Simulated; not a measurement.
# Sb2Rb2Ta2, PBE: a self-consistent calculation at fixed positions

Program: an electronic-structure code (development build), plane waves with its own PAW datasets. The cell is a known structure type with other elements put in, then strained and with its atoms displaced. It was generated, and needn't be a real material.

## Input

Lengths are in Å, energies in eV and positions fractional. Keys for the starting density, mixing and convergence are left out.

```yaml
crystal:
  lattice:
    - [4.622951, -0.02597, -0.06096]
    - [-0.02597, 4.899711, 0.047569]
    - [-0.109023, 0.085074, 8.57343]
  atoms:
    - { symbol: Sb, position: [0.009637, 0.516217, 0.177925] }
    - { symbol: Sb, position: [0.521491, 0.946481, 0.813568] }
    - { symbol: Rb, position: [0.998446, 0.502635, 0.638771] }
    - { symbol: Rb, position: [0.515678, 0.97597, 0.339285] }
    - { symbol: Ta, position: [0.992144, 0.991594, 0.993404] }
    - { symbol: Ta, position: [0.539764, 0.46851, 0.004583] }
kpoints:
  mp_grid: { grid: [4, 4, 2], shift: [0.5, 0.5, 0.5] }
magnetization:
  spin_polarized: false
scf:
  occupations: { method: fermi_dirac }
  lower_state_search: "off"
hamiltonian:
  pseudopotentials: { kind: paw }
  xc: pbe
basis:
  ecutwfc: 420
```

## Result

- Free energy: -39366.7728 eV per cell, -6561.1288 eV per atom (its zero depends on the PAW datasets)
- Energy extrapolated to zero smearing: -39366.6763 eV per cell
- Valence electrons: 74
- k-points at the start of the run: 16
- Spin: not polarised

Electrons near each atom are the smooth valence density's integral over a sphere (radii in Å: Sb 1.40, Rb 1.40, Ta 1.40). The spheres may overlap, only waves up to 11 Å⁻¹ are summed, and the values aren't ionic charges.

| Atom | Electrons |
|---|---|
| Sb 1 | 13.35 |
| Sb 2 | 13.31 |
| Rb 3 | 7.48 |
| Rb 4 | 7.49 |
| Ta 5 | 11.04 |
| Ta 6 | 11.05 |

Long-wave Fourier components of the smooth valence density, as its integral over the cell times exp(-iG·r), in electrons:

| h k l | d, Å | Re | Im |
|---|---|---|---|
| 0 0 1 | 8.570 | 25.9 | -0.19 |
| 0 1 0 | 4.899 | -0.50 | 4.86 |
| 1 0 0 | 4.622 | 0.40 | 4.40 |
| 0 1 1 | 4.289 | -1.73 | 11.3 |
| 0 0 2 | 4.285 | -0.68 | -1.08 |
| 0 1 -1 | 4.218 | 1.87 | -11.1 |
| 1 0 -1 | 4.112 | 1.69 | 12.9 |
| 1 0 1 | 4.025 | -1.30 | -7.61 |
| 1 -1 0 | 3.380 | -13.9 | 1.89 |
| 1 1 0 | 3.344 | -14.0 | -0.22 |
| 0 1 2 | 3.257 | -3.60 | 19.2 |
| 0 1 -2 | 3.195 | 0.65 | -27.0 |
| 1 0 -2 | 3.183 | 3.67 | 22.7 |
| 1 -1 -1 | 3.179 | 14.5 | -3.17 |

This state isn't known to be the ground state.
